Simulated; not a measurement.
# In2CoSe4, a composed functional: a self-consistent calculation at fixed positions

Program: an electronic-structure code (development build), plane waves with its own PAW datasets. The cell is a known structure type with other elements put in, at an estimated volume. It was generated, and needn't be a real material.

## Input

Lengths are in Å, energies in eV and positions fractional. Keys for the starting density, mixing and convergence are left out.

```yaml
crystal:
  lattice:
    - [0.0, 5.713829, 0.0]
    - [5.713829, 0.0, 0.0]
    - [2.856915, 2.856915, -5.711963]
  atoms:
    - { symbol: In, position: [0.5, 0.5, 0.0] }
    - { symbol: In, position: [0.75, 0.25, 0.5] }
    - { symbol: Co, position: [0.0, 0.0, 0.0] }
    - { symbol: Se, position: [0.375, 0.375, 0.75] }
    - { symbol: Se, position: [0.625, 0.125, 0.25] }
    - { symbol: Se, position: [0.875, 0.875, 0.75] }
    - { symbol: Se, position: [0.125, 0.625, 0.25] }
kpoints:
  mp_grid: { grid: [4, 4, 3], shift: [0.0, 0.0, 0.0] }
magnetization:
  spin_polarized: false
scf:
  occupations: { method: fermi_dirac }
  lower_state_search: "off"
hamiltonian:
  pseudopotentials: { kind: paw }
  xc:
    exchange: { pbe: { weight: 1.0, kappa: 0.78, mu: 0.2607 } }
    correlation: pbesol
basis:
  ecutwfc: 420
```

## Result

- Free energy: -38409.4633 eV per cell, -5487.0662 eV per atom (its zero depends on the PAW datasets)
- Energy extrapolated to zero smearing: -38409.3026 eV per cell
- Valence electrons: 107
- k-points at the start of the run: 26
- Spin: not polarised

Electrons near each atom are the smooth valence density's integral over a sphere (radii in Å: In 1.40, Co 1.39, Se 1.40). The spheres may overlap, only waves up to 11 Å⁻¹ are summed, and the values aren't ionic charges.

| Atom | Electrons |
|---|---|
| In 1 | 11.71 |
| In 2 | 11.72 |
| Co 3 | 16.34 |
| Se 4 | 15.15 |
| Se 5 | 15.15 |
| Se 6 | 15.15 |
| Se 7 | 15.15 |

Long-wave Fourier components of the smooth valence density, as the integral over the cell of the density times exp(-iG·r), in electrons:

| h k l | d, Å | Re | Im |
|---|---|---|---|
| 0 0 1 | 5.712 | 15.4 | 0.00 |
| 0 1 0 | 5.110 | 4.73 | -10.3 |
| 0 1 1 | 5.110 | 4.73 | 10.3 |
| 1 0 0 | 5.110 | 4.73 | 10.3 |
| 1 0 1 | 5.110 | 4.73 | -10.3 |
| 1 -1 0 | 4.040 | 14.0 | 0.00 |
| 1 1 1 | 4.040 | 14.0 | 0.00 |
| 1 1 0 | 3.299 | 29.4 | 46.2 |
| 1 1 2 | 3.299 | 29.4 | -46.2 |
| 1 -1 1 | 3.299 | 29.4 | 46.2 |
| 1 -1 -1 | 3.299 | 29.4 | -46.2 |
| 0 1 2 | 3.169 | 5.04 | -7.74 |
| 0 1 -1 | 3.169 | 5.04 | 7.74 |
| 1 0 2 | 3.169 | 5.04 | 7.74 |

This state isn't known to be the ground state. Spin polarisation was switched off, and a magnetic state may lie much lower.
